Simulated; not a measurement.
# S6P2Na2, PBE: a self-consistent calculation at fixed positions

Program: an electronic-structure code (development build), plane waves with its own PAW datasets. The cell is a known structure type with other elements put in, then strained and with its atoms displaced. It was generated, and needn't be a real material.

## Input

Lengths are in Å, energies in eV and positions fractional. Keys for the starting density, mixing and convergence are left out.

```yaml
crystal:
  lattice:
    - [6.32626, 0.015471, -0.004998]
    - [-3.072907, 5.536352, -0.000723]
    - [-1.96009, -1.992853, 6.683811]
  atoms:
    - { symbol: S, position: [0.071246, 0.319617, 0.181954] }
    - { symbol: S, position: [0.926599, 0.678988, 0.827759] }
    - { symbol: S, position: [0.286937, 0.255553, 0.733005] }
    - { symbol: S, position: [0.729527, 0.782721, 0.279667] }
    - { symbol: S, position: [0.49739, 0.140052, 0.269711] }
    - { symbol: S, position: [0.507864, 0.869323, 0.732876] }
    - { symbol: P, position: [0.434946, 0.419095, 0.326179] }
    - { symbol: P, position: [0.562173, 0.590773, 0.670724] }
    - { symbol: Na, position: [0.879535, 0.24525, 0.6523] }
    - { symbol: Na, position: [0.11717, 0.733329, 0.342963] }
kpoints:
  mp_grid: { grid: [4, 4, 3], shift: [0.5, 0.0, 0.0] }
magnetization:
  spin_polarized: false
scf:
  occupations: { method: fermi_dirac }
  lower_state_search: "off"
hamiltonian:
  pseudopotentials: { kind: paw }
  xc: pbe
basis:
  ecutwfc: 420
```

## Result

- Free energy: -9899.4426 eV per cell, -989.9443 eV per atom (its zero depends on the PAW datasets)
- Energy extrapolated to zero smearing: -9899.2895 eV per cell
- Valence electrons: 64
- k-points at the start of the run: 24
- Spin: not polarised

Electrons near each atom are the smooth valence density's integral over a sphere (radii in Å: S 1.32, P 1.39, Na 1.40). The spheres may overlap, only waves up to 11 Å⁻¹ are summed, and the values aren't ionic charges.

| Atom | Electrons |
|---|---|
| S 1 | 5.40 |
| S 2 | 5.33 |
| S 3 | 5.20 |
| S 4 | 5.12 |
| S 5 | 5.38 |
| S 6 | 5.43 |
| P 7 | 5.22 |
| P 8 | 5.29 |
| Na 9 | 8.39 |
| Na 10 | 8.37 |

Long-wave Fourier components of the smooth valence density, as its integral over the cell times exp(-iG·r), in electrons:

| h k l | d, Å | Re | Im |
|---|---|---|---|
| 0 0 1 | 6.681 | -11.1 | -0.23 |
| 1 -1 0 | 5.422 | -0.99 | 1.45 |
| 0 1 0 | 5.313 | -3.58 | -0.14 |
| 1 0 0 | 5.139 | 2.70 | 0.34 |
| 1 0 -1 | 5.094 | 7.43 | 0.35 |
| 0 1 -1 | 4.895 | -4.30 | -0.10 |
| 1 -1 -1 | 4.438 | 9.24 | -1.57 |
| 1 -1 1 | 4.014 | -3.38 | -0.24 |
| 0 1 1 | 3.678 | 5.77 | 0.34 |
| 1 0 1 | 3.492 | -6.39 | -0.95 |
| 1 0 -2 | 3.450 | -4.00 | 0.26 |
| 0 0 2 | 3.341 | -22.8 | 0.58 |
| 0 1 -2 | 3.282 | 15.5 | 0.88 |
| 1 1 -1 | 3.208 | -18.5 | -0.75 |

This state isn't known to be the ground state.
